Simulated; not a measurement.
# Cu6C12Rb6, r2SCAN: a self-consistent calculation at fixed positions

Program: an electronic-structure code (development build), plane waves with its own PAW datasets. The cell is a slab in vacuum. It was generated, and needn't be a real material.

## Input

Lengths are in Å, energies in eV and positions fractional. Keys for the starting density, mixing and convergence are left out.

```yaml
crystal:
  lattice:
    - [4.949931, 0.0, 0.0]
    - [-0.164565, -8.286014, 0.0]
    - [0.0, 0.0, 29.95172663]
  atoms:
    - { symbol: Cu, position: [0.455122, 0.015072, 0.38480218] }
    - { symbol: Cu, position: [0.409645, 0.014989, 0.5508645] }
    - { symbol: Cu, position: [0.360868, 0.026129, 0.71621002] }
    - { symbol: Cu, position: [0.46127, 0.508663, 0.38606378] }
    - { symbol: Cu, position: [0.405571, 0.517413, 0.55027121] }
    - { symbol: Cu, position: [0.360593, 0.524828, 0.71616455] }
    - { symbol: C, position: [0.479082, 0.50394, 0.32215781] }
    - { symbol: C, position: [0.432983, 0.51624, 0.48680093] }
    - { symbol: C, position: [0.381156, 0.526696, 0.65349973] }
    - { symbol: C, position: [0.832508, 0.010644, 0.38361711] }
    - { symbol: C, position: [0.781145, 0.018605, 0.5468539] }
    - { symbol: C, position: [0.749254, 0.029949, 0.71519922] }
    - { symbol: C, position: [0.492469, 0.501666, 0.28378998] }
    - { symbol: C, position: [0.447974, 0.511254, 0.44765871] }
    - { symbol: C, position: [0.403157, 0.521913, 0.61288375] }
    - { symbol: C, position: [0.081163, 0.009998, 0.38452561] }
    - { symbol: C, position: [0.02876, 0.00929, 0.55156539] }
    - { symbol: C, position: [0.988365, 0.031022, 0.71617062] }
    - { symbol: Rb, position: [0.984951, 0.24988, 0.30401652] }
    - { symbol: Rb, position: [0.945399, 0.268154, 0.46739803] }
    - { symbol: Rb, position: [0.891295, 0.270212, 0.63201538] }
    - { symbol: Rb, position: [0.981285, 0.757919, 0.30054541] }
    - { symbol: Rb, position: [0.931003, 0.766959, 0.46816105] }
    - { symbol: Rb, position: [0.874338, 0.772959, 0.63254048] }
kpoints:
  mp_grid: { grid: [4, 2, 1], shift: [0.5, 0.0, 0.0] }
magnetization:
  spin_polarized: false
scf:
  occupations: { method: fermi_dirac }
  lower_state_search: "off"
hamiltonian:
  pseudopotentials: { kind: paw }
  xc: r2scan
efield:
  axis: 3
  dipole_correction: true
basis:
  ecutwfc: 500
```

## Result

- Free energy: -62464.0134 eV per cell, -2602.6672 eV per atom (its zero depends on the PAW datasets)
- Energy extrapolated to zero smearing: -62464.0080 eV per cell
- Valence electrons: 216
- k-points at the start of the run: 4
- Spin: not polarised

Electrons near each atom are the smooth valence density's integral over a sphere (radii in Å: Cu 1.40, C 1.06, Rb 1.40). The spheres may overlap, only waves up to 11 Å⁻¹ are summed, and the values aren't ionic charges.

| Atom | Electrons |
|---|---|
| Cu 1 | 18.92 |
| Cu 2 | 18.91 |
| Cu 3 | 18.84 |
| Cu 4 | 18.87 |
| Cu 5 | 18.83 |
| Cu 6 | 18.27 |
| C 7 | 4.56 |
| C 8 | 4.49 |
| C 9 | 4.34 |
| C 10 | 4.36 |
| C 11 | 4.36 |
| C 12 | 4.42 |
| C 13 | 4.40 |
| C 14 | 4.53 |
| C 15 | 4.36 |
| C 16 | 4.37 |
| C 17 | 4.33 |
| C 18 | 4.48 |
| Rb 19 | 7.44 |
| Rb 20 | 7.44 |
| Rb 21 | 7.44 |
| Rb 22 | 7.44 |
| Rb 23 | 7.44 |
| Rb 24 | 7.44 |

Long-wave Fourier components of the smooth valence density, as its integral over the cell times exp(-iG·r), in electrons:

| h k l | d, Å | Re | Im |
|---|---|---|---|
| 0 0 1 | 29.952 | -138 | 18.3 |
| 0 0 2 | 14.976 | 1.91 | -0.16 |
| 0 0 3 | 9.984 | 44.9 | -23.1 |
| 0 1 0 | 8.286 | 0.31 | -1.36 |
| 0 1 1 | 7.986 | 0.66 | 8.56 |
| 0 1 -1 | 7.986 | 0.05 | -7.86 |
| 0 0 4 | 7.488 | -1.40 | 1.13 |
| 0 1 2 | 7.250 | 0.79 | 0.86 |
| 0 1 -2 | 7.250 | -2.03 | 1.56 |
| 0 1 3 | 6.376 | -3.22 | -10.7 |
| 0 1 -3 | 6.376 | 2.09 | 8.25 |
| 0 0 5 | 5.990 | -18.9 | 49.4 |
| 0 1 4 | 5.556 | 0.18 | -0.32 |
| 0 1 -4 | 5.556 | -0.59 | 0.73 |

This state isn't known to be the ground state.
